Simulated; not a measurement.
# Sr2Al4, a composed functional: a self-consistent calculation at fixed positions

Program: an electronic-structure code (development build), plane waves with its own PAW datasets. The cell is a known structure type with other elements put in, at an estimated volume. It was generated, and needn't be a real material.

## Input

Lengths are in Å, energies in eV and positions fractional. Keys for the starting density, mixing and convergence are left out.

```yaml
crystal:
  lattice:
    - [0.0, 3.971443, 3.971443]
    - [3.971443, 0.0, 3.971443]
    - [3.971443, 3.971443, 0.0]
  atoms:
    - { symbol: Sr, position: [0.0, 0.0, 0.0] }
    - { symbol: Sr, position: [0.25, 0.25, 0.25] }
    - { symbol: Al, position: [0.625, 0.625, 0.625] }
    - { symbol: Al, position: [0.125, 0.625, 0.625] }
    - { symbol: Al, position: [0.625, 0.625, 0.125] }
    - { symbol: Al, position: [0.625, 0.125, 0.625] }
kpoints:
  mp_grid: { grid: [4, 4, 4], shift: [0.0, 0.0, 0.0] }
magnetization:
  spin_polarized: false
scf:
  occupations: { method: gaussian, width: 0.0979 }
  lower_state_search: "off"
hamiltonian:
  pseudopotentials: { kind: paw }
  xc: { exchange: r2scan, correlation: pbe }
basis:
  ecutwfc: 500
```

## Result

- Free energy: -9272.6707 eV per cell, -1545.4451 eV per atom (its zero depends on the PAW datasets)
- Energy extrapolated to zero smearing: -9272.6598 eV per cell
- Valence electrons: 32
- k-points at the start of the run: 8
- Spin: not polarised

Electrons near each atom are the smooth valence density's integral over a sphere (radii in Å: Sr 1.40, Al 1.40). The spheres may overlap, only waves up to 11 Å⁻¹ are summed, and the values aren't ionic charges.

| Atom | Electrons |
|---|---|
| Sr 1 | 8.19 |
| Sr 2 | 8.19 |
| Al 3 | 2.12 |
| Al 4 | 2.12 |
| Al 5 | 2.12 |
| Al 6 | 2.12 |

Long-wave Fourier components of the smooth valence density, as its integral over the cell times exp(-iG·r), in electrons:

| h k l | d, Å | Re | Im |
|---|---|---|---|
| 0 0 1 | 4.586 | 4.63 | -4.63 |
| 0 1 0 | 4.586 | 4.63 | -4.63 |
| 1 0 0 | 4.586 | 4.63 | -4.63 |
| 1 1 1 | 4.586 | 4.63 | 4.63 |
| 1 2 1 | 2.808 | 8.41 | 0.00 |
| 2 1 1 | 2.808 | 8.41 | 0.00 |
| 0 1 -1 | 2.808 | 8.41 | 0.00 |
| 1 0 -1 | 2.808 | 8.41 | 0.00 |
| 1 1 2 | 2.808 | 8.41 | 0.00 |
| 1 -1 0 | 2.808 | 8.41 | 0.00 |
| 0 1 2 | 2.395 | 3.45 | 3.45 |
| 0 2 1 | 2.395 | 3.45 | 3.45 |
| 1 0 2 | 2.395 | 3.45 | 3.45 |
| 1 1 -1 | 2.395 | 3.45 | -3.45 |

This state isn't known to be the ground state.
